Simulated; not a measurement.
# Nb2Cr4, RPBE +U: a self-consistent calculation at fixed positions

Program: an electronic-structure code (development build), plane waves with its own PAW datasets. The cell is strained, with displaced atoms. It was generated, and needn't be a real material.

## Input

Lengths are in Å, energies in eV and positions fractional. Keys for the starting density, mixing and convergence are left out.

```yaml
crystal:
  lattice:
    - [0.067561, 3.390201, 3.35131]
    - [3.438633, 0.053064, 3.365807]
    - [3.460882, 3.426948, 0.030815]
  atoms:
    - { symbol: Nb, position: [0.038959, 0.989968, 0.021772] }
    - { symbol: Nb, position: [0.281672, 0.238627, 0.254211] }
    - { symbol: Cr, position: [0.588285, 0.631958, 0.625405] }
    - { symbol: Cr, position: [0.099878, 0.641134, 0.615607] }
    - { symbol: Cr, position: [0.642074, 0.613243, 0.06575] }
    - { symbol: Cr, position: [0.609087, 0.195968, 0.581472] }
kpoints:
  mp_grid: { grid: [5, 5, 5], shift: [0.0, 0.5, 0.0] }
magnetization:
  spin_polarized: false
scf:
  occupations: { method: fermi_dirac }
  lower_state_search: "off"
hamiltonian:
  pseudopotentials: { kind: paw }
  xc: rpbe
  hubbard:
    projectors: all-electron-ortho-atomic
    sites:
      - { species: Cr, l: d, u_eff: 5.17 }
      - { species: Nb, l: d, u_eff: 3.22 }
basis:
  ecutwfc: 420
```

## Result

- Free energy: -22612.2586 eV per cell, -3768.7098 eV per atom (its zero depends on the PAW datasets)
- Energy extrapolated to zero smearing: -22612.1678 eV per cell
- Valence electrons: 82
- k-points at the start of the run: 63
- Spin: not polarised

Electrons near each atom are the smooth valence density's integral over a sphere (radii in Å: Nb 1.40, Cr 1.40). The spheres may overlap, only waves up to 11 Å⁻¹ are summed, and the values aren't ionic charges.

| Atom | Electrons |
|---|---|
| Nb 1 | 11.64 |
| Nb 2 | 11.61 |
| Cr 3 | 14.37 |
| Cr 4 | 14.39 |
| Cr 5 | 14.45 |
| Cr 6 | 14.36 |

Eigenvalues of the Hubbard occupation matrices (for one spin):

- Nb 1 4d: 0.39 0.40 0.42 0.44 0.52
- Nb 2 4d: 0.38 0.40 0.42 0.45 0.51
- Cr 3 3d: 0.34 0.47 0.55 0.61 0.69
- Cr 4 3d: 0.34 0.50 0.53 0.64 0.65
- Cr 5 3d: 0.35 0.48 0.50 0.62 0.70
- Cr 6 3d: 0.33 0.37 0.48 0.70 0.75

Long-wave Fourier components of the smooth valence density, as its integral over the cell times exp(-iG·r), in electrons:

| h k l | d, Å | Re | Im |
|---|---|---|---|
| 1 1 1 | 3.961 | -3.98 | -10.8 |
| 0 0 1 | 3.913 | -7.05 | 6.12 |
| 0 1 0 | 3.880 | -9.70 | 5.27 |
| 1 0 0 | 3.858 | -9.07 | 4.14 |
| 0 1 1 | 3.415 | -3.62 | -2.08 |
| 1 0 1 | 3.381 | 0.80 | -0.77 |
| 1 1 0 | 3.343 | 4.39 | -0.86 |
| 1 1 2 | 2.435 | 11.5 | -6.91 |
| 1 2 1 | 2.405 | 10.5 | 4.45 |
| 2 1 1 | 2.383 | 9.69 | -7.69 |
| 1 0 -1 | 2.373 | 10.4 | 1.92 |
| 0 1 -1 | 2.372 | 12.0 | 7.42 |
| 1 -1 0 | 2.372 | 10.5 | -8.25 |
| 1 2 2 | 2.077 | 13.8 | -10.9 |

This state isn't known to be the ground state.
